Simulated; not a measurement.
# Sn3As3Mn3, r2SCAN: a self-consistent calculation at fixed positions

Program: an electronic-structure code (development build), plane waves with its own PAW datasets. The cell is a known structure type with other elements put in, at an estimated volume. It was generated, and needn't be a real material.

## Input

Lengths are in Å, energies in eV and positions fractional. Keys for the starting density, mixing and convergence are left out.

```yaml
crystal:
  lattice:
    - [6.862939, 0.0, 0.0]
    - [-3.43147, 5.943483, 0.0]
    - [0.0, 0.0, 3.883483]
  atoms:
    - { symbol: Sn, position: [0.2557, 0.0, 0.0] }
    - { symbol: Sn, position: [0.7443, 0.7443, 0.0] }
    - { symbol: Sn, position: [0.0, 0.2557, 0.0] }
    - { symbol: As, position: [0.3333, 0.6667, 0.0] }
    - { symbol: As, position: [0.6667, 0.3333, 0.0] }
    - { symbol: As, position: [0.0, 0.0, 0.5] }
    - { symbol: Mn, position: [0.59, 0.0, 0.5] }
    - { symbol: Mn, position: [0.41, 0.41, 0.5] }
    - { symbol: Mn, position: [0.0, 0.59, 0.5] }
kpoints:
  mp_grid: { grid: [3, 3, 5], shift: [0.0, 0.0, 0.5] }
magnetization:
  spin_polarized: false
scf:
  occupations: { method: fermi_dirac }
  lower_state_search: "off"
hamiltonian:
  pseudopotentials: { kind: paw }
  xc: r2scan
basis:
  ecutwfc: 500
```

## Result

- Free energy: -44409.1880 eV per cell, -4934.3542 eV per atom (its zero depends on the PAW datasets)
- Energy extrapolated to zero smearing: -44408.9283 eV per cell
- Valence electrons: 132
- k-points at the start of the run: 12
- Spin: not polarised

Electrons near each atom are the smooth valence density's integral over a sphere (radii in Å: Sn 1.40, As 1.40, Mn 1.40). The spheres may overlap, only waves up to 11 Å⁻¹ are summed, and the values aren't ionic charges.

| Atom | Electrons |
|---|---|
| Sn 1 | 12.51 |
| Sn 2 | 12.51 |
| Sn 3 | 12.51 |
| As 4 | 14.28 |
| As 5 | 14.28 |
| As 6 | 14.53 |
| Mn 7 | 14.15 |
| Mn 8 | 14.15 |
| Mn 9 | 14.15 |

Long-wave Fourier components of the smooth valence density, as its integral over the cell times exp(-iG·r), in electrons:

| h k l | d, Å | Re | Im |
|---|---|---|---|
| 0 1 0 | 5.944 | 1.72 | 0.00 |
| 1 0 0 | 5.944 | 1.72 | 0.00 |
| 1 -1 0 | 5.944 | 1.71 | 0.00 |
| 0 0 1 | 3.884 | 5.36 | 0.00 |
| 1 1 0 | 3.432 | 8.84 | 3.46 |
| 1 -2 0 | 3.432 | 8.84 | 3.46 |
| 2 -1 0 | 3.432 | 8.84 | -3.46 |
| 0 1 1 | 3.251 | -5.55 | 0.00 |
| 0 1 -1 | 3.251 | -5.55 | 0.00 |
| 1 0 1 | 3.251 | -5.55 | 0.00 |
| 1 0 -1 | 3.251 | -5.55 | 0.00 |
| 1 -1 1 | 3.251 | -5.56 | 0.00 |
| 1 -1 -1 | 3.251 | -5.56 | 0.00 |
| 0 2 0 | 2.972 | 11.2 | 0.00 |

This state isn't known to be the ground state.
